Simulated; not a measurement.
# HoCd, a composed functional: a self-consistent calculation at fixed positions

Program: an electronic-structure code (development build), plane waves with its own PAW datasets. The cell is a known structure type with other elements put in, then strained and with its atoms displaced. It was generated, and needn't be a real material.

## Input

Lengths are in Å, energies in eV and positions fractional. Keys for the starting density, mixing and convergence are left out.

```yaml
crystal:
  lattice:
    - [-0.000413, 2.795576, 2.793729]
    - [2.788123, 0.002532, 2.790783]
    - [2.789386, 2.793893, 0.00127]
  atoms:
    - { symbol: Ho, position: [0.960674, 0.999148, 0.040431] }
    - { symbol: Cd, position: [0.478949, 0.510726, 0.570153] }
kpoints:
  mp_grid: { grid: [6, 6, 6], shift: [0.0, 0.0, 0.5] }
magnetization:
  spin_polarized: false
scf:
  occupations: { method: fermi_dirac }
  lower_state_search: "off"
hamiltonian:
  pseudopotentials: { kind: paw }
  xc: { exchange: { pbe: 0.18, b88: 0.82 }, correlation: pbe }
basis:
  ecutwfc: 420
```

## Result

- Free energy: -19611.5844 eV per cell, -9805.7922 eV per atom (its zero depends on the PAW datasets)
- Energy extrapolated to zero smearing: -19611.2461 eV per cell
- Valence electrons: 41
- k-points at the start of the run: 108
- Spin: not polarised

Electrons near each atom are the smooth valence density's integral over a sphere (radii in Å: Ho 1.40, Cd 1.40). The spheres may overlap, only waves up to 11 Å⁻¹ are summed, and the values aren't ionic charges.

| Atom | Electrons |
|---|---|
| Ho 1 | 19.18 |
| Cd 2 | 19.15 |

Long-wave Fourier components of the smooth valence density, as its integral over the cell times exp(-iG·r), in electrons:

| h k l | d, Å | Re | Im |
|---|---|---|---|
| 1 0 0 | 3.225 | -0.15 | 1.63 |
| 1 1 1 | 3.224 | 1.15 | 5.18 |
| 0 0 1 | 3.223 | 1.06 | 2.44 |
| 0 1 0 | 3.221 | 0.19 | 1.03 |
| 1 0 1 | 2.793 | 25.0 | -3.97 |
| 1 1 0 | 2.792 | 25.2 | 4.04 |
| 0 1 1 | 2.789 | 23.6 | -9.37 |
| 2 1 1 | 1.976 | 17.8 | 0.09 |
| 1 1 2 | 1.974 | 15.2 | -8.92 |
| 1 0 -1 | 1.974 | 15.7 | 9.37 |
| 1 -1 0 | 1.973 | 17.9 | 4.02 |
| 0 1 -1 | 1.973 | 17.4 | 5.68 |
| 1 2 1 | 1.972 | 17.4 | -3.82 |
| 2 1 2 | 1.685 | 1.90 | 4.49 |

This state isn't known to be the ground state.
